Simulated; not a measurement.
# Tb3Mn3SiC2, PBE +U: a self-consistent calculation at fixed positions

Program: an electronic-structure code (development build), plane waves with its own PAW datasets. The cell is a known structure type with other elements put in, at an estimated volume. It was generated, and needn't be a real material.

## Input

Lengths are in Å, energies in eV and positions fractional. Keys for the starting density, mixing and convergence are left out.

```yaml
crystal:
  lattice:
    - [6.69402448, 0.0, 0.0]
    - [-3.34701274, 5.7971975, 0.0]
    - [0.0, 0.0, 4.09302762]
  atoms:
    - { symbol: Tb, position: [0.564, 0.0, 0.5], spin: 6.0 }
    - { symbol: Tb, position: [0.436, 0.436, 0.5], spin: 6.0 }
    - { symbol: Tb, position: [0.0, 0.564, 0.5], spin: 6.0 }
    - { symbol: Mn, position: [0.244, 0.0, 0.0], spin: 4.5 }
    - { symbol: Mn, position: [0.756, 0.756, 0.0], spin: 4.5 }
    - { symbol: Mn, position: [0.0, 0.244, 0.0], spin: 4.5 }
    - { symbol: Si, position: [0.0, 0.0, 0.5] }
    - { symbol: C, position: [0.3333, 0.6667, 0.0] }
    - { symbol: C, position: [0.6667, 0.3333, 0.0] }
kpoints:
  mp_grid: { grid: [3, 3, 5], shift: [0.0, 0.0, 0.0] }
magnetization:
  spin_polarized: true
scf:
  occupations: { method: fermi_dirac }
hamiltonian:
  pseudopotentials: { kind: paw }
  xc: pbe
  hubbard:
    projectors: all-electron-ortho-atomic
    sites:
      - { species: Mn, l: d, u_eff: 6.05 }
      - { species: Tb, l: f, u_eff: 4.16 }
basis:
  ecutwfc: 420
```

## Result

- Free energy: -42657.0028 eV per cell, -4739.6670 eV per atom (its zero depends on the PAW datasets)
- Energy extrapolated to zero smearing: -42656.9476 eV per cell
- Valence electrons: 114
- k-points at the start of the run: 12
- Spin: collinear
- Total spin moment of the cell: about 6.0 μB

Electrons near each atom are the smooth valence density's integral over a sphere (radii in Å: Tb 1.40, Mn 1.40, Si 1.40, C 1.06). The spheres may overlap, only waves up to 11 Å⁻¹ are summed, and the values aren't ionic charges. The spin moments are the program's own, from other spheres that don't overlap.

| Atom | Electrons | Spin moment, μB |
|---|---|---|
| Tb 1 | 16.79 | 6.17 |
| Tb 2 | 16.79 | 6.17 |
| Tb 3 | 16.79 | 6.17 |
| Mn 4 | 14.12 | -4.28 |
| Mn 5 | 14.12 | -4.28 |
| Mn 6 | 14.12 | -4.28 |
| Si 7 | 3.59 | 0.07 |
| C 8 | 3.40 | 0.04 |
| C 9 | 3.40 | 0.04 |

Long-wave Fourier components of the smooth valence density, as its integral over the cell times exp(-iG·r), in electrons:

| h k l | d, Å | Re | Im |
|---|---|---|---|
| 0 1 0 | 5.797 | 0.14 | 0.00 |
| 1 0 0 | 5.797 | 0.14 | 0.00 |
| 1 -1 0 | 5.797 | 0.13 | 0.00 |
| 0 0 1 | 4.093 | -2.01 | 0.00 |
| 1 1 0 | 3.347 | -17.5 | -2.28 |
| 1 -2 0 | 3.347 | -17.5 | -2.28 |
| 2 -1 0 | 3.347 | -17.5 | 2.28 |
| 0 1 1 | 3.344 | 18.1 | 0.00 |
| 0 1 -1 | 3.344 | 18.1 | 0.00 |
| 1 0 1 | 3.344 | 18.1 | 0.00 |
| 1 0 -1 | 3.344 | 18.1 | 0.00 |
| 1 -1 1 | 3.344 | 18.1 | 0.00 |
| 1 -1 -1 | 3.344 | 18.1 | 0.00 |
| 0 2 0 | 2.899 | 15.3 | 0.00 |

This state isn't known to be the ground state. An open f shell has many self-consistent states, and a run often ends in a higher one.
